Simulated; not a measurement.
# Ba2Gd2Cu2Se6, PBE: a self-consistent calculation at fixed positions

Program: an electronic-structure code (development build), plane waves with its own PAW datasets. The cell is strained, with displaced atoms. It was generated, and needn't be a real material.

## Input

Lengths are in Å, energies in eV and positions fractional. Keys for the starting density, mixing and convergence are left out.

```yaml
crystal:
  lattice:
    - [4.114534, 0.072155, -0.015233]
    - [1.937464, -6.836874, -0.081338]
    - [0.038844, -0.113226, -10.463852]
  atoms:
    - { symbol: Ba, position: [0.75503, 0.464071, 0.736585] }
    - { symbol: Ba, position: [0.244611, 0.498201, 0.226589] }
    - { symbol: Gd, position: [0.058373, 0.039903, 0.009735] }
    - { symbol: Gd, position: [0.993567, 0.991354, 0.468889] }
    - { symbol: Cu, position: [0.461878, 0.030709, 0.77244] }
    - { symbol: Cu, position: [0.637467, 0.916718, 0.24566] }
    - { symbol: Se, position: [0.402988, 0.284634, 0.931278] }
    - { symbol: Se, position: [0.667866, 0.750798, 0.429629] }
    - { symbol: Se, position: [0.640731, 0.71196, 0.069471] }
    - { symbol: Se, position: [0.42093, 0.236162, 0.57807] }
    - { symbol: Se, position: [0.072604, 0.875858, 0.764809] }
    - { symbol: Se, position: [0.942262, 0.143547, 0.259586] }
kpoints:
  mp_grid: { grid: [5, 3, 2], shift: [0.0, 0.5, 0.5] }
magnetization:
  spin_polarized: false
scf:
  occupations: { method: fermi_dirac }
  lower_state_search: "off"
hamiltonian:
  pseudopotentials: { kind: paw }
  xc: pbe
basis:
  ecutwfc: 420
```

## Result

- Free energy: -76629.6969 eV per cell, -6385.8081 eV per atom (its zero depends on the PAW datasets)
- Energy extrapolated to zero smearing: -76628.8399 eV per cell
- Valence electrons: 190
- k-points at the start of the run: 15
- Spin: not polarised

Electrons near each atom are the smooth valence density's integral over a sphere (radii in Å: Ba 1.40, Gd 1.40, Cu 1.40, Se 1.40). The spheres may overlap, only waves up to 11 Å⁻¹ are summed, and the values aren't ionic charges.

| Atom | Electrons |
|---|---|
| Ba 1 | 7.41 |
| Ba 2 | 7.43 |
| Gd 3 | 15.93 |
| Gd 4 | 16.15 |
| Cu 5 | 18.89 |
| Cu 6 | 18.92 |
| Se 7 | 15.25 |
| Se 8 | 15.36 |
| Se 9 | 15.16 |
| Se 10 | 15.18 |
| Se 11 | 15.28 |
| Se 12 | 15.41 |

Long-wave Fourier components of the smooth valence density, as its integral over the cell times exp(-iG·r), in electrons:

| h k l | d, Å | Re | Im |
|---|---|---|---|
| 0 0 1 | 10.462 | 4.90 | -3.87 |
| 0 1 0 | 6.869 | 63.1 | -0.59 |
| 0 1 1 | 5.800 | 12.4 | -3.28 |
| 0 1 -1 | 5.685 | -21.3 | -3.54 |
| 0 0 2 | 5.231 | -11.5 | 7.97 |
| 0 1 2 | 4.206 | -16.0 | 7.30 |
| 0 1 -2 | 4.119 | -13.0 | -16.1 |
| 1 0 0 | 3.978 | -13.7 | 10.8 |
| 1 1 0 | 3.902 | -15.0 | 2.09 |
| 1 0 1 | 3.720 | 26.4 | -21.3 |
| 1 0 -1 | 3.717 | -34.2 | 2.68 |
| 1 1 1 | 3.673 | -11.1 | -7.59 |
| 1 1 -1 | 3.640 | 11.9 | -9.56 |
| 0 0 3 | 3.487 | -5.56 | -7.15 |

This state isn't known to be the ground state.
